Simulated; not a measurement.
# Al2B2O6, a composed functional: a self-consistent calculation at fixed positions

Program: an electronic-structure code (development build), plane waves with its own PAW datasets. The cell matches entry 9011185 of the Crystallography Open Database, at 1.047 times its volume per atom.

## Input

Lengths are in Å, energies in eV and positions fractional. Keys for the starting density, mixing and convergence are left out.

```yaml
crystal:
  lattice:
    - [2.26618255, 1.30838307, 4.65204561]
    - [-2.26618255, 1.30838307, 4.65204561]
    - [0.0, -2.61676614, 4.65204561]
  atoms:
    - { symbol: Al, position: [0.0, 0.0, 0.0] }
    - { symbol: Al, position: [0.5, 0.5, 0.5] }
    - { symbol: B, position: [0.25, 0.25, 0.25] }
    - { symbol: B, position: [0.75, 0.75, 0.75] }
    - { symbol: O, position: [0.94099, 0.55901, 0.25] }
    - { symbol: O, position: [0.25, 0.94099, 0.55901] }
    - { symbol: O, position: [0.55901, 0.25, 0.94099] }
    - { symbol: O, position: [0.05901, 0.44099, 0.75] }
    - { symbol: O, position: [0.75, 0.05901, 0.44099] }
    - { symbol: O, position: [0.44099, 0.75, 0.05901] }
kpoints:
  mp_grid: { grid: [5, 5, 5], shift: [0.0, 0.0, 0.0] }
magnetization:
  spin_polarized: false
scf:
  occupations: { method: fermi_dirac }
  lower_state_search: "off"
hamiltonian:
  pseudopotentials: { kind: paw }
  xc: { exchange: { pbe: 0.68, rpbe: 0.32 }, correlation: lyp }
basis:
  ecutwfc: 420
```

## Result

- Free energy: -4815.6972 eV per cell, -481.5697 eV per atom (its zero depends on the PAW datasets)
- Energy extrapolated to zero smearing: -4815.6972 eV per cell
- Valence electrons: 48
- k-points at the start of the run: 19
- Spin: not polarised

Electrons near each atom are the smooth valence density's integral over a sphere (radii in Å: Al 1.40, B 1.15, O 0.95). The spheres may overlap, only waves up to 11 Å⁻¹ are summed, and the values aren't ionic charges.

| Atom | Electrons |
|---|---|
| Al 1 | 3.25 |
| Al 2 | 3.25 |
| B 3 | 5.03 |
| B 4 | 5.03 |
| O 5 | 5.97 |
| O 6 | 5.97 |
| O 7 | 5.97 |
| O 8 | 5.97 |
| O 9 | 5.97 |
| O 10 | 5.97 |

Long-wave Fourier components of the smooth valence density, as its integral over the cell times exp(-iG·r), in electrons:

| h k l | d, Å | Re | Im |
|---|---|---|---|
| 0 1 1 | 3.421 | -4.10 | 0.00 |
| 1 1 0 | 3.421 | -4.10 | 0.00 |
| 1 0 1 | 3.421 | -4.10 | 0.00 |
| 1 2 1 | 2.608 | 4.42 | 0.00 |
| 1 1 2 | 2.608 | 4.42 | 0.00 |
| 2 1 1 | 2.608 | 4.42 | 0.00 |
| 2 2 2 | 2.326 | -23.7 | 0.00 |
| 1 0 -1 | 2.266 | -9.21 | 0.00 |
| 0 1 -1 | 2.266 | -9.21 | 0.00 |
| 1 -1 0 | 2.266 | -9.21 | 0.00 |
| 1 2 0 | 2.037 | 16.2 | 0.00 |
| 0 1 2 | 2.037 | 16.2 | 0.00 |
| 0 2 1 | 2.037 | -16.2 | 0.00 |
| 2 1 0 | 2.037 | -16.2 | 0.00 |

This state isn't known to be the ground state.
